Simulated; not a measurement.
# Ni2As4, HSE06: a self-consistent calculation at fixed positions

Program: an electronic-structure code (development build), plane waves with its own PAW datasets. The cell is a known structure type with other elements put in, at an estimated volume. It was generated, and needn't be a real material.

## Input

Lengths are in Å, energies in eV and positions fractional. Keys for the starting density, mixing and convergence are left out.

```yaml
crystal:
  lattice:
    - [0.0, 3.235988, 0.0]
    - [4.445562, -1.617994, 0.0]
    - [-0.736011, 1.617994, -6.596837]
  atoms:
    - { symbol: Ni, position: [0.8452, 0.3922, 0.7018], spin: 2.0 }
    - { symbol: Ni, position: [0.1548, 0.6078, 0.2982], spin: 2.0 }
    - { symbol: As, position: [0.1665, 0.2568, 0.9688] }
    - { symbol: As, position: [0.8785, 0.7432, 0.0312] }
    - { symbol: As, position: [0.5933, 0.8021, 0.6067] }
    - { symbol: As, position: [0.3979, 0.1979, 0.3933] }
kpoints:
  mp_grid: { grid: [6, 4, 3], shift: [0, 0, 0] }
magnetization:
  spin_polarized: true
scf:
  occupations: { method: fermi_dirac }
hamiltonian:
  pseudopotentials: { kind: paw }
  xc: hse06
basis:
  ecutwfc: 420
```

## Result

- Free energy: -31103.5057 eV per cell, -5183.9176 eV per atom (its zero depends on the PAW datasets)
- Energy extrapolated to zero smearing: -31103.4766 eV per cell
- Valence electrons: 96
- k-points at the start of the run: 38
- Spin: collinear
- Total spin moment of the cell: about 0.0 μB

Electrons near each atom are the smooth valence density's integral over a sphere (radii in Å: Ni 1.38, As 1.40). The spheres may overlap, only waves up to 11 Å⁻¹ are summed, and the values aren't ionic charges. The spin moments are the program's own, from other spheres that don't overlap.

| Atom | Electrons | Spin moment, μB |
|---|---|---|
| Ni 1 | 17.78 | -0.44 |
| Ni 2 | 17.78 | 0.45 |
| As 3 | 14.16 | 0.02 |
| As 4 | 14.16 | -0.02 |
| As 5 | 13.98 | -0.02 |
| As 6 | 13.98 | 0.02 |

Long-wave Fourier components of the smooth valence density, as the integral over the cell of the density times exp(-iG·r), in electrons:

| h k l | d, Å | Re | Im |
|---|---|---|---|
| 0 0 1 | 6.597 | -4.70 | 0.00 |
| 0 1 0 | 4.418 | -17.7 | 0.00 |
| 0 1 -1 | 3.875 | -8.76 | 0.00 |
| 0 1 1 | 3.496 | 9.15 | 0.00 |
| 0 0 2 | 3.298 | 0.93 | 0.00 |
| 1 0 0 | 2.986 | 11.3 | -2.18 |
| 1 -1 1 | 2.986 | 11.3 | -2.18 |
| 1 0 1 | 2.937 | -5.48 | -1.96 |
| 1 -1 0 | 2.937 | -5.48 | -1.96 |
| 0 1 -2 | 2.796 | 2.13 | 0.00 |
| 1 0 -1 | 2.546 | 41.2 | -0.64 |
| 1 -1 2 | 2.546 | 41.2 | -0.64 |
| 0 1 2 | 2.513 | 30.6 | 0.00 |
| 1 0 2 | 2.457 | 21.5 | -1.95 |

This state isn't known to be the ground state.
